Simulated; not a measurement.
# Mn2Ni2Li2, r2SCAN: a self-consistent calculation at fixed positions

Program: an electronic-structure code (development build), plane waves with its own PAW datasets. The cell is a known structure type with other elements put in, at an estimated volume. It was generated, and needn't be a real material.

## Input

Lengths are in Å, energies in eV and positions fractional. Keys for the starting density, mixing and convergence are left out.

```yaml
crystal:
  lattice:
    - [3.879266, 0.0, 0.0]
    - [0.0, 3.879266, 0.0]
    - [0.0, 0.0, 5.622797]
  atoms:
    - { symbol: Mn, position: [0.0, 0.0, 0.0] }
    - { symbol: Mn, position: [0.5, 0.5, 0.0] }
    - { symbol: Ni, position: [0.0, 0.5, 0.758] }
    - { symbol: Ni, position: [0.5, 0.0, 0.242] }
    - { symbol: Li, position: [0.0, 0.0, 0.5] }
    - { symbol: Li, position: [0.5, 0.5, 0.5] }
kpoints:
  mp_grid: { grid: [5, 5, 3], shift: [0.5, 0.5, 0.5] }
magnetization:
  spin_polarized: false
scf:
  occupations: { method: fermi_dirac }
  lower_state_search: "off"
hamiltonian:
  pseudopotentials: { kind: paw }
  xc: r2scan
basis:
  ecutwfc: 500
```

## Result

- Free energy: -19903.1203 eV per cell, -3317.1867 eV per atom (its zero depends on the PAW datasets)
- Energy extrapolated to zero smearing: -19902.9514 eV per cell
- Valence electrons: 72
- k-points at the start of the run: 12
- Spin: not polarised

Electrons near each atom are the smooth valence density's integral over a sphere (radii in Å: Mn 1.40, Ni 1.38, Li 1.40). The spheres may overlap, only waves up to 11 Å⁻¹ are summed, and the values aren't ionic charges.

| Atom | Electrons |
|---|---|
| Mn 1 | 14.49 |
| Mn 2 | 14.49 |
| Ni 3 | 17.80 |
| Ni 4 | 17.80 |
| Li 5 | 2.97 |
| Li 6 | 2.97 |

Long-wave Fourier components of the smooth valence density, as its integral over the cell times exp(-iG·r), in electrons:

| h k l | d, Å | Re | Im |
|---|---|---|---|
| 0 0 1 | 5.623 | 23.3 | 0.00 |
| 0 1 1 | 3.193 | 0.00 | -27.9 |
| 0 1 -1 | 3.193 | 0.00 | 27.9 |
| 1 0 1 | 3.193 | 0.00 | 27.9 |
| 1 0 -1 | 3.193 | 0.00 | -27.9 |
| 0 0 2 | 2.811 | -2.94 | 0.00 |
| 1 1 0 | 2.743 | -2.97 | 0.00 |
| 1 -1 0 | 2.743 | -2.97 | 0.00 |
| 1 1 1 | 2.465 | 13.5 | 0.00 |
| 1 1 -1 | 2.465 | 13.5 | 0.00 |
| 1 -1 1 | 2.465 | 13.5 | 0.00 |
| 1 -1 -1 | 2.465 | 13.5 | 0.00 |
| 0 1 2 | 2.276 | 0.00 | -2.48 |
| 0 1 -2 | 2.276 | 0.00 | 2.48 |

This state isn't known to be the ground state.
